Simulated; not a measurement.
# As4Nd2Ni4, r2SCAN +U: a self-consistent calculation at fixed positions

Program: an electronic-structure code (development build), plane waves with its own PAW datasets. The cell matches entry 1540174 of the Crystallography Open Database, at 1.010 times its volume per atom.

## Input

Lengths are in Å, energies in eV and positions fractional. Keys for the starting density, mixing and convergence are left out.

```yaml
crystal:
  lattice:
    - [4.059968, 0.0, 0.0]
    - [0.0, 4.059968, 0.0]
    - [0.0, 0.0, 9.891596]
  atoms:
    - { symbol: As, position: [0.75, 0.25, 0.5] }
    - { symbol: As, position: [0.25, 0.75, 0.5] }
    - { symbol: As, position: [0.25, 0.25, 0.8764] }
    - { symbol: As, position: [0.75, 0.75, 0.1236] }
    - { symbol: Nd, position: [0.25, 0.25, 0.2423] }
    - { symbol: Nd, position: [0.75, 0.75, 0.7577] }
    - { symbol: Ni, position: [0.75, 0.25, 0.0] }
    - { symbol: Ni, position: [0.25, 0.75, 0.0] }
    - { symbol: Ni, position: [0.25, 0.25, 0.6261] }
    - { symbol: Ni, position: [0.75, 0.75, 0.3739] }
kpoints:
  mp_grid: { grid: [5, 5, 2], shift: [0.0, 0.0, 0.5] }
magnetization:
  spin_polarized: false
scf:
  occupations: { method: fermi_dirac, width: 0.0422 }
hamiltonian:
  pseudopotentials: { kind: paw }
  xc: r2scan
  hubbard:
    projectors: all-electron-ortho-atomic
    sites:
      - { species: Nd, l: f, u_eff: 4.8 }
      - { species: Ni, l: d, u_eff: 5.93 }
basis:
  ecutwfc: 500
```

## Result

- Free energy: -57518.5235 eV per cell, -5751.8524 eV per atom (its zero depends on the PAW datasets)
- Energy extrapolated to zero smearing: -57518.4988 eV per cell
- Valence electrons: 160
- k-points at the start of the run: 25 (the crystal's symmetry wasn't imposed)
- Spin: not polarised

Electrons near each atom are the smooth valence density's integral over a sphere (radii in Å: As 1.40, Nd 1.40, Ni 1.38). The spheres may overlap, only waves up to 11 Å⁻¹ are summed, and the values aren't ionic charges.

| Atom | Electrons |
|---|---|
| As 1 | 14.26 |
| As 2 | 14.26 |
| As 3 | 14.39 |
| As 4 | 14.39 |
| Nd 5 | 11.57 |
| Nd 6 | 11.57 |
| Ni 7 | 18.01 |
| Ni 8 | 18.01 |
| Ni 9 | 18.13 |
| Ni 10 | 18.13 |

Eigenvalues of the Hubbard occupation matrices (for one spin):

- Nd 5 4f: 0.01 0.01 0.01 0.01 0.01 0.73 0.99
- Nd 6 4f: 0.01 0.01 0.01 0.01 0.01 0.74 0.98
- Ni 7 3d: 0.88 0.89 0.90 0.93 0.95
- Ni 8 3d: 0.89 0.89 0.90 0.93 0.95
- Ni 9 3d: 0.85 0.91 0.91 0.92 0.95
- Ni 10 3d: 0.86 0.91 0.91 0.92 0.95

Long-wave Fourier components of the smooth valence density, as its integral over the cell times exp(-iG·r), in electrons:

| h k l | d, Å | Re | Im |
|---|---|---|---|
| 0 0 1 | 9.892 | 3.50 | 0.00 |
| 0 0 2 | 4.946 | 37.4 | 0.00 |
| 0 1 1 | 3.756 | 20.9 | 0.00 |
| 0 1 -1 | 3.756 | -20.9 | 0.00 |
| 1 0 1 | 3.756 | 20.9 | 0.00 |
| 1 0 -1 | 3.756 | -20.9 | 0.00 |
| 0 0 3 | 3.297 | 11.3 | 0.01 |
| 0 1 2 | 3.138 | -8.76 | 0.01 |
| 0 1 -2 | 3.138 | 8.76 | 0.00 |
| 1 0 2 | 3.138 | -8.76 | 0.00 |
| 1 0 -2 | 3.138 | 8.76 | -0.01 |
| 1 1 0 | 2.871 | -12.3 | 0.00 |
| 1 -1 0 | 2.871 | 12.3 | 0.00 |
| 1 1 1 | 2.757 | 11.8 | -0.03 |

This state isn't known to be the ground state.
